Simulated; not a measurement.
# Rb4O6Er2, a composed functional: a self-consistent calculation at fixed positions

Program: an electronic-structure code (development build), plane waves with its own PAW datasets. The cell is a known structure type with other elements put in, then strained and with its atoms displaced. It was generated, and needn't be a real material.

## Input

Lengths are in Å, energies in eV and positions fractional. Keys for the starting density, mixing and convergence are left out.

```yaml
crystal:
  lattice:
    - [5.450699, 3.682676, 0.016997]
    - [5.402011, -3.610796, 0.016844]
    - [-0.018918, -0.000126, -6.040873]
  atoms:
    - { symbol: Rb, position: [0.483096, 0.194437, 0.747842] }
    - { symbol: Rb, position: [0.525536, 0.833324, 0.218483] }
    - { symbol: Rb, position: [0.784663, 0.541063, 0.741501] }
    - { symbol: Rb, position: [0.183521, 0.463264, 0.241677] }
    - { symbol: O, position: [0.349663, 0.654823, 0.869029] }
    - { symbol: O, position: [0.624168, 0.388659, 0.333533] }
    - { symbol: O, position: [0.114509, 0.1539, 0.003336] }
    - { symbol: O, position: [0.837326, 0.880965, 0.528225] }
    - { symbol: O, position: [0.864961, 0.877394, 0.005947] }
    - { symbol: O, position: [0.09718, 0.153571, 0.514952] }
    - { symbol: Er, position: [0.094926, 0.900964, 0.746104] }
    - { symbol: Er, position: [0.930484, 0.049778, 0.240363] }
kpoints:
  mp_grid: { grid: [3, 3, 3], shift: [0.0, 0.0, 0.5] }
magnetization:
  spin_polarized: false
scf:
  occupations: { method: fermi_dirac, width: 0.1353 }
  lower_state_search: "off"
hamiltonian:
  pseudopotentials: { kind: paw }
  xc: { exchange: slater, correlation: vwn5 }
basis:
  ecutwfc: 420
```

## Result

- Free energy: -39748.9141 eV per cell, -3312.4095 eV per atom (its zero depends on the PAW datasets)
- Energy extrapolated to zero smearing: -39748.0193 eV per cell
- Valence electrons: 116
- k-points at the start of the run: 14
- Spin: not polarised

Electrons near each atom are the smooth valence density's integral over a sphere (radii in Å: Rb 1.40, O 0.95, Er 1.40). The spheres may overlap, only waves up to 11 Å⁻¹ are summed, and the values aren't ionic charges.

| Atom | Electrons |
|---|---|
| Rb 1 | 7.47 |
| Rb 2 | 7.50 |
| Rb 3 | 7.49 |
| Rb 4 | 7.49 |
| O 5 | 5.57 |
| O 6 | 5.40 |
| O 7 | 5.56 |
| O 8 | 5.56 |
| O 9 | 5.66 |
| O 10 | 5.54 |
| Er 11 | 20.47 |
| Er 12 | 20.44 |

Long-wave Fourier components of the smooth valence density, as its integral over the cell times exp(-iG·r), in electrons:

| h k l | d, Å | Re | Im |
|---|---|---|---|
| 1 0 0 | 6.091 | 32.1 | -0.26 |
| 0 0 1 | 6.041 | 3.15 | 0.61 |
| 0 1 0 | 6.016 | 33.3 | 4.42 |
| 1 1 0 | 5.426 | 32.2 | 2.27 |
| 1 0 -1 | 4.296 | -13.7 | -4.77 |
| 1 0 1 | 4.282 | 13.3 | -6.57 |
| 0 1 -1 | 4.270 | 15.4 | 6.39 |
| 0 1 1 | 4.255 | -13.0 | 4.21 |
| 1 1 -1 | 4.049 | -0.16 | -1.24 |
| 1 1 1 | 4.024 | 2.28 | 1.13 |
| 1 -1 0 | 3.647 | 32.0 | 0.10 |
| 2 1 0 | 3.258 | 16.8 | -2.56 |
| 1 2 0 | 3.224 | 16.3 | 8.18 |
| 1 -1 1 | 3.122 | 32.7 | 1.38 |

This state isn't known to be the ground state.
